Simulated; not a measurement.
# Cu3NbSe4, BLYP with spin-orbit coupling: a self-consistent calculation at fixed positions

Program: an electronic-structure code (development build), plane waves with its own PAW datasets. The cell is a known structure type with other elements put in, then strained and with its atoms displaced. It was generated, and needn't be a real material.

## Input

Lengths are in Å, energies in eV and positions fractional. Keys for the starting density, mixing and convergence are left out.

```yaml
crystal:
  lattice:
    - [5.57851, -0.118092, -0.033275]
    - [-0.118092, 5.915719, 0.07609]
    - [-0.033275, 0.07609, 5.711166]
  atoms:
    - { symbol: Cu, position: [0.010593, 0.507651, 0.512285], spin: 1, spin_axis: [-0.00583, 0.01332, 0.99989] }
    - { symbol: Cu, position: [0.475911, 0.074195, 0.487166], spin: 1, spin_axis: [-0.00583, 0.01332, 0.99989] }
    - { symbol: Cu, position: [0.510272, 0.511775, 0.935775], spin: 1, spin_axis: [-0.00583, 0.01332, 0.99989] }
    - { symbol: Nb, position: [0.48578, 0.523259, 0.494402], spin: 1, spin_axis: [-0.00583, 0.01332, 0.99989] }
    - { symbol: Se, position: [0.249699, 0.228519, 0.294611] }
    - { symbol: Se, position: [0.299197, 0.748056, 0.775686] }
    - { symbol: Se, position: [0.784863, 0.835382, 0.252222] }
    - { symbol: Se, position: [0.76774, 0.287575, 0.748289] }
kpoints:
  mp_grid: { grid: [3, 3, 3], shift: [0.0, 0.5, 0.5] }
magnetization:
  noncollinear: true
  spin_orbit: true
scf:
  occupations: { method: fermi_dirac }
hamiltonian:
  pseudopotentials: { kind: paw_fr }
  xc: blyp
basis:
  ecutwfc: 420
```

## Result

- Free energy: -46392.1807 eV per cell, -5799.0226 eV per atom (its zero depends on the PAW datasets)
- Energy extrapolated to zero smearing: -46392.1794 eV per cell
- Valence electrons: 134
- k-points at the start of the run: 27
- Spin: spinor wavefunctions, with every site's spin moment under 0.01 μB

Electrons near each atom are the smooth valence density's integral over a sphere (radii in Å: Cu 1.40, Nb 1.40, Se 1.40). The spheres may overlap, only waves up to 11 Å⁻¹ are summed, and the values aren't ionic charges.

| Atom | Electrons |
|---|---|
| Cu 1 | 18.64 |
| Cu 2 | 19.21 |
| Cu 3 | 18.97 |
| Nb 4 | 11.52 |
| Se 5 | 15.70 |
| Se 6 | 15.44 |
| Se 7 | 14.86 |
| Se 8 | 15.21 |

Long-wave Fourier components of the smooth valence density, as the integral over the cell of the density times exp(-iG·r), in electrons:

| h k l | d, Å | Re | Im |
|---|---|---|---|
| 0 1 0 | 5.910 | -24.2 | -5.64 |
| 0 0 1 | 5.709 | -31.3 | 6.79 |
| 1 0 0 | 5.575 | -27.1 | -3.29 |
| 0 1 1 | 4.160 | -7.42 | -8.03 |
| 1 -1 0 | 4.141 | -4.54 | -2.15 |
| 0 1 -1 | 4.054 | -2.53 | 31.7 |
| 1 0 -1 | 4.011 | -5.95 | 15.2 |
| 1 1 0 | 3.975 | -4.56 | 3.16 |
| 1 0 1 | 3.967 | -8.00 | -2.18 |
| 1 -1 -1 | 3.395 | 30.1 | 47.2 |
| 1 -1 1 | 3.311 | 28.3 | -30.8 |
| 1 1 1 | 3.277 | 55.2 | 38.6 |
| 1 1 -1 | 3.248 | 25.8 | -54.6 |
| 0 2 0 | 2.955 | 7.65 | -5.78 |

This state isn't known to be the ground state.
